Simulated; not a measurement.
# Fe10Si6, r2SCAN: a self-consistent calculation at fixed positions

Program: an electronic-structure code (development build), plane waves with its own PAW datasets. The cell is strained, with displaced atoms. It was generated, and needn't be a real material.

## Input

Lengths are in Å, energies in eV and positions fractional. Keys for the starting density, mixing and convergence are left out.

```yaml
crystal:
  lattice:
    - [3.20331, 5.667125, -0.180695]
    - [-3.352477, 5.753246, -0.217501]
    - [0.025634, -0.160115, 5.023438]
  atoms:
    - { symbol: Fe, position: [0.383719, 0.316246, 0.046175] }
    - { symbol: Fe, position: [0.736751, 0.643599, 0.532907] }
    - { symbol: Fe, position: [0.65762, 0.692846, 0.004779] }
    - { symbol: Fe, position: [0.346739, 0.302019, 0.531925] }
    - { symbol: Fe, position: [0.285745, 0.743752, 0.304422] }
    - { symbol: Fe, position: [0.222476, 0.01979, 0.765382] }
    - { symbol: Fe, position: [0.964716, 0.267347, 0.26129] }
    - { symbol: Fe, position: [0.839933, 0.205223, 0.804089] }
    - { symbol: Fe, position: [0.743809, 0.014432, 0.220847] }
    - { symbol: Fe, position: [0.061729, 0.75527, 0.739427] }
    - { symbol: Si, position: [0.647387, 0.36329, 0.266751] }
    - { symbol: Si, position: [0.597846, 0.946593, 0.717811] }
    - { symbol: Si, position: [0.978886, 0.594422, 0.291167] }
    - { symbol: Si, position: [0.387198, 0.584929, 0.752842] }
    - { symbol: Si, position: [0.430728, 0.995988, 0.239955] }
    - { symbol: Si, position: [0.985093, 0.406721, 0.775529] }
kpoints:
  mp_grid: { grid: [3, 3, 4], shift: [0.5, 0.0, 0.0] }
magnetization:
  spin_polarized: false
scf:
  occupations: { method: gaussian, width: 0.185 }
  lower_state_search: "off"
hamiltonian:
  pseudopotentials: { kind: paw }
  xc: r2scan
basis:
  ecutwfc: 500
```

## Result

- Free energy: -48681.2967 eV per cell, -3042.5810 eV per atom (its zero depends on the PAW datasets)
- Energy extrapolated to zero smearing: -48681.0828 eV per cell
- Valence electrons: 184
- k-points at the start of the run: 19
- Spin: not polarised

Electrons near each atom are the smooth valence density's integral over a sphere (radii in Å: Fe 1.40, Si 1.40). The spheres may overlap, only waves up to 11 Å⁻¹ are summed, and the values aren't ionic charges.

| Atom | Electrons |
|---|---|
| Fe 1 | 16.35 |
| Fe 2 | 17.19 |
| Fe 3 | 16.63 |
| Fe 4 | 16.34 |
| Fe 5 | 15.73 |
| Fe 6 | 16.20 |
| Fe 7 | 16.44 |
| Fe 8 | 16.16 |
| Fe 9 | 16.28 |
| Fe 10 | 16.25 |
| Si 11 | 5.17 |
| Si 12 | 4.52 |
| Si 13 | 4.47 |
| Si 14 | 4.74 |
| Si 15 | 4.37 |
| Si 16 | 4.67 |

Long-wave Fourier components of the smooth valence density, as its integral over the cell times exp(-iG·r), in electrons:

| h k l | d, Å | Re | Im |
|---|---|---|---|
| 0 1 0 | 5.746 | 3.05 | -4.17 |
| 1 1 0 | 5.699 | 0.51 | -4.80 |
| 1 0 0 | 5.620 | 2.71 | 2.55 |
| 0 0 1 | 5.015 | 1.09 | 1.42 |
| 1 1 -1 | 3.895 | 0.01 | -1.36 |
| 0 1 -1 | 3.859 | 12.6 | -10.8 |
| 1 0 -1 | 3.788 | -15.6 | -3.63 |
| 0 1 1 | 3.702 | 2.38 | -1.95 |
| 1 0 1 | 3.696 | 2.95 | 21.3 |
| 1 1 1 | 3.647 | 10.3 | 1.52 |
| 1 2 0 | 3.325 | 23.1 | 1.25 |
| 1 -1 0 | 3.277 | 14.4 | 0.61 |
| 2 1 0 | 3.251 | 34.7 | -23.8 |
| 0 2 0 | 2.873 | -45.9 | -11.0 |

This state isn't known to be the ground state.
